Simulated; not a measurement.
# SmO2Rb, r2SCAN +U with spin-orbit coupling: a self-consistent calculation at fixed positions

Program: an electronic-structure code (development build), plane waves with its own PAW datasets. The cell is a known structure type with other elements put in, at an estimated volume. It was generated, and needn't be a real material.

## Input

Lengths are in Å, energies in eV and positions fractional. Keys for the starting density, mixing and convergence are left out.

```yaml
crystal:
  lattice:
    - [3.570137, 0.0, 0.0]
    - [-1.785069, 3.091831, 0.0]
    - [-1.785069, 1.03061, 6.567392]
  atoms:
    - { symbol: Sm, position: [0.5, 0.5, 0.5], spin: 5, spin_axis: [-0.25933, 0.14973, 0.95411] }
    - { symbol: O, position: [0.22, 0.78, 0.66] }
    - { symbol: O, position: [0.78, 0.22, 0.34] }
    - { symbol: Rb, position: [0.0, 0.0, 0.0] }
kpoints:
  mp_grid: { grid: [6, 6, 3], shift: [0.0, 0.0, 0.0] }
magnetization:
  noncollinear: true
  spin_orbit: true
scf:
  occupations: { method: fermi_dirac }
hamiltonian:
  pseudopotentials: { kind: paw_fr }
  xc: r2scan
  hubbard:
    projectors: all-electron-ortho-atomic
    sites: [{ species: Sm, l: f, u_eff: 2.9 }]
basis:
  ecutwfc: 500
```

## Result

- Free energy: -12657.0613 eV per cell, -3164.2653 eV per atom (its zero depends on the PAW datasets)
- Energy extrapolated to zero smearing: -12657.0613 eV per cell
- Valence electrons: 37
- k-points at the start of the run: 56
- Spin: spinor wavefunctions
- Total spin moment of the cell: about (-1.3, 0.7, 4.8) μB

Electrons near each atom are the smooth valence density's integral over a sphere (radii in Å: Sm 1.40, O 0.95, Rb 1.40). The spheres may overlap, only waves up to 11 Å⁻¹ are summed, and the values aren't ionic charges. The spin moments are the program's own, under a smooth weight round each atom that overlaps its neighbours', so an atom can show some of a neighbour's spin and they needn't add up to the total.

| Atom | Electrons | Spin moment (x, y, z), μB |
|---|---|---|
| Sm 1 | 13.80 | -1.24, 0.71, 4.56 |
| O 2 | 5.71 | -0.02, 0.01, 0.07 |
| O 3 | 5.71 | -0.02, 0.01, 0.07 |
| Rb 4 | 7.49 | 0.00, 0.00, 0.00 |

Eigenvalues of the Hubbard occupation matrices (spin and orbital together):

- Sm 1 4f: 0.00 0.01 0.01 0.01 0.01 0.02 0.03 0.03 0.06 1.00 1.00 1.00 1.00 1.00

Long-wave Fourier components of the smooth valence density, as the integral over the cell of the density times exp(-iG·r), in electrons:

| h k l | d, Å | Re | Im |
|---|---|---|---|
| 0 0 1 | 6.567 | -12.6 | 0.00 |
| 0 0 2 | 3.284 | 9.76 | 0.00 |
| 0 1 0 | 3.054 | -2.74 | 0.00 |
| 1 -1 -1 | 3.054 | -2.74 | 0.00 |
| 1 0 0 | 3.054 | -2.74 | 0.00 |
| 0 1 1 | 2.950 | 4.08 | 0.00 |
| 1 -1 0 | 2.950 | 4.09 | 0.00 |
| 1 0 -1 | 2.950 | 4.08 | 0.00 |
| 0 1 -1 | 2.619 | 17.1 | 0.00 |
| 1 -1 -2 | 2.619 | 17.0 | 0.00 |
| 1 0 1 | 2.619 | 17.1 | 0.00 |
| 0 1 2 | 2.432 | 2.33 | 0.00 |
| 1 -1 1 | 2.432 | 2.31 | 0.00 |
| 1 0 -2 | 2.432 | 2.33 | 0.00 |

This state isn't known to be the ground state. An open f shell has many self-consistent states, and a run often ends in a higher one.
